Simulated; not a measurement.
# Pd5Tl2, PBEsol: a self-consistent calculation at fixed positions

Program: an electronic-structure code (development build), plane waves with its own PAW datasets. The cell is a known structure type with other elements put in, at an estimated volume. It was generated, and needn't be a real material.

## Input

Lengths are in Å, energies in eV and positions fractional. Keys for the starting density, mixing and convergence are left out.

```yaml
crystal:
  lattice:
    - [2.46447396, 4.26858787, 0.0]
    - [-2.46447396, 4.26858787, 0.0]
    - [0.0, -2.84572491, 7.10670424]
  atoms:
    - { symbol: Pd, position: [0.21, 0.21, 0.63] }
    - { symbol: Pd, position: [0.79, 0.79, 0.37] }
    - { symbol: Tl, position: [0.0737, 0.0737, 0.2211] }
    - { symbol: Tl, position: [0.9263, 0.9263, 0.7789] }
    - { symbol: Pd, position: [0.5, 0.5, 0.5] }
    - { symbol: Pd, position: [0.358, 0.358, 0.074] }
    - { symbol: Pd, position: [0.642, 0.642, 0.926] }
kpoints:
  mp_grid: { grid: [4, 4, 3], shift: [0.0, 0.0, 0.0] }
magnetization:
  spin_polarized: false
scf:
  occupations: { method: fermi_dirac }
  lower_state_search: "off"
hamiltonian:
  pseudopotentials: { kind: paw }
  xc: pbesol
basis:
  ecutwfc: 420
```

## Result

- Free energy: -57123.1011 eV per cell, -8160.4430 eV per atom (its zero depends on the PAW datasets)
- Energy extrapolated to zero smearing: -57123.0426 eV per cell
- Valence electrons: 116
- k-points at the start of the run: 17
- Spin: not polarised

Electrons near each atom are the smooth valence density's integral over a sphere (radii in Å: Pd 1.40, Tl 1.40). The spheres may overlap, only waves up to 11 Å⁻¹ are summed, and the values aren't ionic charges.

| Atom | Electrons |
|---|---|
| Pd 1 | 17.00 |
| Pd 2 | 17.00 |
| Tl 3 | 11.20 |
| Tl 4 | 11.20 |
| Pd 5 | 16.98 |
| Pd 6 | 16.98 |
| Pd 7 | 16.98 |

Long-wave Fourier components of the smooth valence density, as its integral over the cell times exp(-iG·r), in electrons:

| h k l | d, Å | Re | Im |
|---|---|---|---|
| 0 0 1 | 7.107 | -5.53 | 0.00 |
| 0 1 0 | 4.186 | -8.77 | 0.00 |
| 1 0 0 | 4.186 | -8.77 | 0.00 |
| 1 1 -1 | 4.186 | -8.77 | 0.00 |
| 0 1 -1 | 3.963 | -5.79 | 0.00 |
| 1 0 -1 | 3.963 | -5.79 | 0.00 |
| 1 1 0 | 3.963 | -5.79 | 0.00 |
| 0 0 2 | 3.553 | 12.0 | 0.00 |
| 0 1 1 | 3.332 | -1.10 | 0.00 |
| 1 0 1 | 3.332 | -1.10 | 0.00 |
| 1 1 -2 | 3.332 | -1.10 | 0.00 |
| 0 1 -2 | 3.017 | 6.99 | 0.00 |
| 1 0 -2 | 3.017 | 6.99 | 0.00 |
| 1 1 1 | 3.017 | 6.99 | 0.00 |

This state isn't known to be the ground state.
